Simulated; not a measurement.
# Si4Nb4Pt4, a composed functional: a self-consistent calculation at fixed positions

Program: an electronic-structure code (development build), plane waves with its own PAW datasets. The cell is a known structure type with other elements put in, then strained and with its atoms displaced. It was generated, and needn't be a real material.

## Input

Lengths are in Å, energies in eV and positions fractional. Keys for the starting density, mixing and convergence are left out.

```yaml
crystal:
  lattice:
    - [6.547135, -0.033702, 0.010383]
    - [-0.019943, 3.930346, -0.008329]
    - [0.011783, -0.015972, 7.327423]
  atoms:
    - { symbol: Si, position: [0.729854, 0.329576, 0.370869] }
    - { symbol: Si, position: [0.754005, 0.789896, 0.884097] }
    - { symbol: Si, position: [0.261925, 0.233922, 0.156964] }
    - { symbol: Si, position: [0.263743, 0.805595, 0.619992] }
    - { symbol: Nb, position: [0.992327, 0.212976, 0.67449] }
    - { symbol: Nb, position: [0.541714, 0.742256, 0.153343] }
    - { symbol: Nb, position: [0.503329, 0.284496, 0.821864] }
    - { symbol: Nb, position: [0.026792, 0.783775, 0.282677] }
    - { symbol: Pt, position: [0.332045, 0.269912, 0.430073] }
    - { symbol: Pt, position: [0.14207, 0.709206, 0.977478] }
    - { symbol: Pt, position: [0.869053, 0.241319, 0.073472] }
    - { symbol: Pt, position: [0.635364, 0.769935, 0.557374] }
kpoints:
  mp_grid: { grid: [3, 5, 3], shift: [0.5, 0.0, 0.0] }
magnetization:
  spin_polarized: false
scf:
  occupations: { method: gaussian, width: 0.0611 }
  lower_state_search: "off"
hamiltonian:
  pseudopotentials: { kind: paw }
  xc: { exchange: b88, correlation: lda }
basis:
  ecutwfc: 420
```

## Result

- Free energy: -71682.9030 eV per cell, -5973.5752 eV per atom (its zero depends on the PAW datasets)
- Energy extrapolated to zero smearing: -71682.8986 eV per cell
- Valence electrons: 140
- k-points at the start of the run: 23
- Spin: not polarised

Electrons near each atom are the smooth valence density's integral over a sphere (radii in Å: Si 1.40, Nb 1.40, Pt 1.40). The spheres may overlap, only waves up to 11 Å⁻¹ are summed, and the values aren't ionic charges.

| Atom | Electrons |
|---|---|
| Si 1 | 3.96 |
| Si 2 | 4.05 |
| Si 3 | 4.59 |
| Si 4 | 3.91 |
| Nb 5 | 11.29 |
| Nb 6 | 11.50 |
| Nb 7 | 11.32 |
| Nb 8 | 11.63 |
| Pt 9 | 17.55 |
| Pt 10 | 17.41 |
| Pt 11 | 17.48 |
| Pt 12 | 17.32 |

Long-wave Fourier components of the smooth valence density, as its integral over the cell times exp(-iG·r), in electrons:

| h k l | d, Å | Re | Im |
|---|---|---|---|
| 0 0 1 | 7.327 | 4.34 | -7.00 |
| 1 0 0 | 6.547 | 1.87 | -0.83 |
| 1 0 1 | 4.890 | 14.3 | -3.17 |
| 1 0 -1 | 4.874 | 20.9 | 6.87 |
| 0 1 0 | 3.930 | -0.63 | -0.07 |
| 0 0 2 | 3.664 | 16.8 | -9.80 |
| 0 1 -1 | 3.470 | -10.9 | 3.34 |
| 0 1 1 | 3.457 | 2.58 | 3.97 |
| 1 -1 0 | 3.385 | 5.79 | 6.63 |
| 1 1 0 | 3.354 | 1.78 | 1.19 |
| 2 0 0 | 3.273 | 11.8 | -7.15 |
| 1 0 2 | 3.201 | 18.4 | -8.43 |
| 1 0 -2 | 3.193 | -21.5 | 3.05 |
| 1 -1 1 | 3.079 | -31.6 | -1.14 |

This state isn't known to be the ground state.
